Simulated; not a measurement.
# Au2LuGa2, r2SCAN: a self-consistent calculation at fixed positions

Program: an electronic-structure code (development build), plane waves with its own PAW datasets. The cell is a known structure type with other elements put in, then strained and with its atoms displaced. It was generated, and needn't be a real material.

## Input

Lengths are in Å, energies in eV and positions fractional. Keys for the starting density, mixing and convergence are left out.

```yaml
crystal:
  lattice:
    - [-0.009947, 4.249543, 0.009076]
    - [4.224966, -0.009947, -0.01564]
    - [2.126249, 2.108924, -5.108607]
  atoms:
    - { symbol: Au, position: [0.753748, 0.300803, 0.473075] }
    - { symbol: Au, position: [0.217003, 0.72484, 0.505781] }
    - { symbol: Lu, position: [0.028484, 0.020727, 0.991665] }
    - { symbol: Ga, position: [0.388183, 0.380033, 0.215238] }
    - { symbol: Ga, position: [0.589393, 0.599212, 0.780905] }
kpoints:
  mp_grid: { grid: [5, 5, 4], shift: [0.0, 0.0, 0.0] }
magnetization:
  spin_polarized: false
scf:
  occupations: { method: fermi_dirac }
  lower_state_search: "off"
hamiltonian:
  pseudopotentials: { kind: paw }
  xc: r2scan
basis:
  ecutwfc: 500
```

## Result

- Free energy: -48653.4860 eV per cell, -9730.6972 eV per atom (its zero depends on the PAW datasets)
- Energy extrapolated to zero smearing: -48653.4492 eV per cell
- Valence electrons: 89
- k-points at the start of the run: 51
- Spin: not polarised

Electrons near each atom are the smooth valence density's integral over a sphere (radii in Å: Au 1.40, Lu 1.40, Ga 1.40). The spheres may overlap, only waves up to 11 Å⁻¹ are summed, and the values aren't ionic charges.

| Atom | Electrons |
|---|---|
| Au 1 | 18.10 |
| Au 2 | 18.13 |
| Lu 3 | 22.72 |
| Ga 4 | 12.59 |
| Ga 5 | 12.55 |

Long-wave Fourier components of the smooth valence density, as its integral over the cell times exp(-iG·r), in electrons:

| h k l | d, Å | Re | Im |
|---|---|---|---|
| 0 0 1 | 5.105 | -5.60 | -0.93 |
| 1 0 0 | 3.929 | 5.82 | -4.38 |
| 1 0 1 | 3.917 | 3.68 | -3.82 |
| 0 1 1 | 3.914 | 7.19 | -2.83 |
| 0 1 0 | 3.894 | -3.26 | -3.04 |
| 1 -1 0 | 3.003 | 12.3 | -4.77 |
| 1 1 1 | 2.989 | 11.8 | -3.44 |
| 1 0 -1 | 2.662 | 17.9 | -3.37 |
| 0 1 2 | 2.660 | 22.8 | 0.23 |
| 1 0 2 | 2.651 | 22.3 | -0.81 |
| 0 1 -1 | 2.641 | 30.1 | -3.47 |
| 1 -1 -1 | 2.598 | 40.1 | 0.56 |
| 1 1 2 | 2.582 | 37.6 | 0.14 |
| 1 -1 1 | 2.579 | 37.1 | 4.75 |

This state isn't known to be the ground state.
